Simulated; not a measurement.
# N2O2, PBE: a self-consistent calculation at fixed positions

Program: an electronic-structure code (development build), plane waves with its own PAW datasets. The cell is a known structure type with other elements put in, then strained and with its atoms displaced. It was generated, and needn't be a real material.

## Input

Lengths are in Å, energies in eV and positions fractional. Keys for the starting density, mixing and convergence are left out.

```yaml
crystal:
  lattice:
    - [1.303948, 2.176575, -0.092887]
    - [-1.368871, 2.214058, -0.050198]
    - [-0.069286, -0.134079, 4.388577]
  atoms:
    - { symbol: "N", position: [0.329045, 0.324117, 0.003548] }
    - { symbol: "N", position: [0.656445, 0.673936, 0.489925] }
    - { symbol: O, position: [0.318077, 0.337813, 0.380686] }
    - { symbol: O, position: [0.674654, 0.671065, 0.888286] }
kpoints:
  mp_grid: { grid: [8, 8, 4], shift: [0.5, 0.0, 0.0] }
magnetization:
  spin_polarized: false
scf:
  occupations: { method: gaussian, width: 0.021 }
  lower_state_search: "off"
hamiltonian:
  pseudopotentials: { kind: paw }
  xc: pbe
basis:
  ecutwfc: 420
```

## Result

- Free energy: -1882.8212 eV per cell, -470.7053 eV per atom (its zero depends on the PAW datasets)
- Energy extrapolated to zero smearing: -1882.8210 eV per cell
- Valence electrons: 22
- k-points at the start of the run: 128
- Spin: not polarised

Electrons near each atom are the smooth valence density's integral over a sphere (radii in Å: N 1.02, O 0.95). The spheres may overlap, only waves up to 11 Å⁻¹ are summed, and the values aren't ionic charges.

| Atom | Electrons |
|---|---|
| N 1 | 5.00 |
| N 2 | 5.00 |
| O 3 | 5.80 |
| O 4 | 5.76 |

Long-wave Fourier components of the smooth valence density, as the integral over the cell of the density times exp(-iG·r), in electrons:

| h k l | d, Å | Re | Im |
|---|---|---|---|
| 0 0 1 | 4.380 | 0.17 | -0.50 |
| 0 1 0 | 2.312 | -5.71 | 0.14 |
| 1 0 0 | 2.251 | -5.46 | -0.12 |
| 1 1 0 | 2.191 | -6.18 | -0.15 |
| 0 0 2 | 2.190 | 5.23 | 6.57 |
| 1 0 -1 | 2.053 | 3.55 | 0.46 |
| 0 1 -1 | 2.049 | 3.47 | -0.01 |
| 0 1 1 | 2.041 | -3.30 | 0.44 |
| 1 1 -1 | 2.012 | -3.35 | -0.38 |
| 1 0 1 | 1.954 | -3.38 | 0.61 |
| 1 1 1 | 1.912 | 2.84 | -0.16 |
| 1 0 -2 | 1.619 | -1.45 | 1.95 |
| 1 1 -2 | 1.601 | -1.76 | 2.14 |
| 0 1 -2 | 1.594 | -1.10 | 2.16 |

This state isn't known to be the ground state.
